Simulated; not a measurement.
# SnHfBe, PBE: a self-consistent calculation at fixed positions

Program: an electronic-structure code (development build), plane waves with its own PAW datasets. The cell is a known structure type with other elements put in, then strained and with its atoms displaced. It was generated, and needn't be a real material.

## Input

Lengths are in Å, energies in eV and positions fractional. Keys for the starting density, mixing and convergence are left out.

```yaml
crystal:
  lattice:
    - [0.056174, 3.020569, 3.114892]
    - [2.975222, 0.118016, 3.05305]
    - [3.011329, 2.994835, 0.081908]
  atoms:
    - { symbol: Sn, position: [0.499514, 0.484392, 0.517928] }
    - { symbol: Hf, position: [0.036692, 0.92486, 0.020886] }
    - { symbol: Be, position: [0.142727, 0.284881, 0.262091] }
kpoints:
  mp_grid: { grid: [5, 5, 5], shift: [0.5, 0.5, 0.5] }
magnetization:
  spin_polarized: false
scf:
  occupations: { method: fermi_dirac, width: 0.0191 }
  lower_state_search: "off"
hamiltonian:
  pseudopotentials: { kind: paw }
  xc: pbe
basis:
  ecutwfc: 420
```

## Result

- Free energy: -21837.0154 eV per cell, -7279.0051 eV per atom (its zero depends on the PAW datasets)
- Energy extrapolated to zero smearing: -21837.0146 eV per cell
- Valence electrons: 42
- k-points at the start of the run: 63
- Spin: not polarised

Electrons near each atom are the smooth valence density's integral over a sphere (radii in Å: Sn 1.40, Hf 1.40, Be 1.31). The spheres may overlap, only waves up to 11 Å⁻¹ are summed, and the values aren't ionic charges.

| Atom | Electrons |
|---|---|
| Sn 1 | 12.58 |
| Hf 2 | 24.14 |
| Be 3 | 2.49 |

Long-wave Fourier components of the smooth valence density, as its integral over the cell times exp(-iG·r), in electrons:

| h k l | d, Å | Re | Im |
|---|---|---|---|
| 1 1 1 | 3.545 | 9.41 | 3.06 |
| 1 0 0 | 3.456 | 9.89 | -5.03 |
| 0 0 1 | 3.419 | 9.59 | -2.30 |
| 0 1 0 | 3.362 | 7.38 | 6.85 |
| 1 1 0 | 3.040 | 24.6 | 4.74 |
| 0 1 1 | 2.964 | 23.7 | 5.89 |
| 1 0 1 | 2.945 | 23.5 | -7.38 |
| 2 1 1 | 2.168 | 19.1 | -1.49 |
| 1 2 1 | 2.128 | 16.5 | 7.54 |
| 1 1 2 | 2.122 | 18.7 | -0.93 |
| 1 0 -1 | 2.116 | 18.6 | -0.54 |
| 0 1 -1 | 2.067 | 15.7 | 8.20 |
| 1 -1 0 | 2.058 | 14.9 | -8.49 |
| 2 2 1 | 1.857 | 5.68 | 3.44 |

This state isn't known to be the ground state.
